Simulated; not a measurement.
# Cu12Tm4, PBE: a self-consistent calculation at fixed positions

Program: an electronic-structure code (development build), plane waves with its own PAW datasets. The system is an isolated atom, molecule or cluster in a periodic box.

## Input

Lengths are in Å, energies in eV and positions fractional. Keys for the starting density, mixing and convergence are left out.

```yaml
crystal:
  lattice:
    - [13.744776, 0.0, 0.0]
    - [0.0, 13.98941, 0.0]
    - [0.0, 0.0, 14.371842]
  atoms:
    - { symbol: Cu, position: [0.497482393, 0.505391999, 0.471955777] }
    - { symbol: Tm, position: [0.36804715, 0.383542343, 0.394202535] }
    - { symbol: Cu, position: [0.437816588, 0.505026905, 0.264101421] }
    - { symbol: Cu, position: [0.507958107, 0.283932315, 0.472635001] }
    - { symbol: Tm, position: [0.642340373, 0.406454321, 0.552280435] }
    - { symbol: Tm, position: [0.4031023, 0.613476304, 0.60425138] }
    - { symbol: Cu, position: [0.546114605, 0.507629554, 0.683951805] }
    - { symbol: Tm, position: [0.568634821, 0.621385233, 0.336661831] }
    - { symbol: Cu, position: [0.711729308, 0.521983543, 0.417540213] }
    - { symbol: Cu, position: [0.478289666, 0.721836407, 0.46944406] }
    - { symbol: Cu, position: [0.272075316, 0.490004137, 0.529757082] }
    - { symbol: Cu, position: [0.727924684, 0.299845063, 0.41772468] }
    - { symbol: Cu, position: [0.287730678, 0.267317497, 0.531413842] }
    - { symbol: Cu, position: [0.328264394, 0.494991663, 0.739795761] }
    - { symbol: Cu, position: [0.5381379, 0.732682503, 0.677567046] }
    - { symbol: Cu, position: [0.420543749, 0.723182825, 0.260204239] }
kpoints:
  mp_grid: { grid: [1, 1, 1], shift: [0.0, 0.0, 0.0] }
magnetization:
  spin_polarized: false
scf:
  occupations: { method: fermi_dirac }
  lower_state_search: "off"
hamiltonian:
  pseudopotentials: { kind: paw }
  xc: pbe
basis:
  ecutwfc: 420
```

## Result

- Free energy: -131125.6431 eV per cell, -8195.3527 eV per atom (its zero depends on the PAW datasets)
- Energy extrapolated to zero smearing: -131124.7300 eV per cell
- Valence electrons: 320
- k-points at the start of the run: 1
- Spin: not polarised

Electrons near each atom are the smooth valence density's integral over a sphere (radii in Å: Cu 1.40, Tm 1.40). The spheres may overlap, only waves up to 11 Å⁻¹ are summed, and the values aren't ionic charges.

| Atom | Electrons |
|---|---|
| Cu 1 | 18.46 |
| Tm 2 | 20.91 |
| Cu 3 | 18.27 |
| Cu 4 | 18.23 |
| Tm 5 | 20.92 |
| Tm 6 | 20.93 |
| Cu 7 | 18.22 |
| Tm 8 | 20.95 |
| Cu 9 | 18.26 |
| Cu 10 | 18.25 |
| Cu 11 | 18.20 |
| Cu 12 | 18.10 |
| Cu 13 | 18.07 |
| Cu 14 | 18.10 |
| Cu 15 | 18.09 |
| Cu 16 | 18.10 |

Long-wave Fourier components of the smooth valence density, as its integral over the cell times exp(-iG·r), in electrons:

| h k l | d, Å | Re | Im |
|---|---|---|---|
| 0 0 1 | 14.372 | -213 | -18.2 |
| 0 1 0 | 13.989 | -201 | 6.49 |
| 1 0 0 | 13.745 | -217 | -27.4 |
| 0 1 1 | 10.024 | 127 | 30.3 |
| 0 1 -1 | 10.024 | 131 | 21.3 |
| 1 0 1 | 9.933 | 151 | 20.7 |
| 1 0 -1 | 9.933 | 118 | -9.05 |
| 1 1 0 | 9.804 | 136 | -20.1 |
| 1 -1 0 | 9.804 | 129 | 54.4 |
| 1 1 1 | 8.099 | -97.5 | -6.63 |
| 1 1 -1 | 8.099 | -60.7 | 17.8 |
| 1 -1 1 | 8.099 | -95.3 | -5.61 |
| 1 -1 -1 | 8.099 | -63.7 | -3.95 |
| 0 0 2 | 7.186 | 43.6 | 18.3 |

This state isn't known to be the ground state.
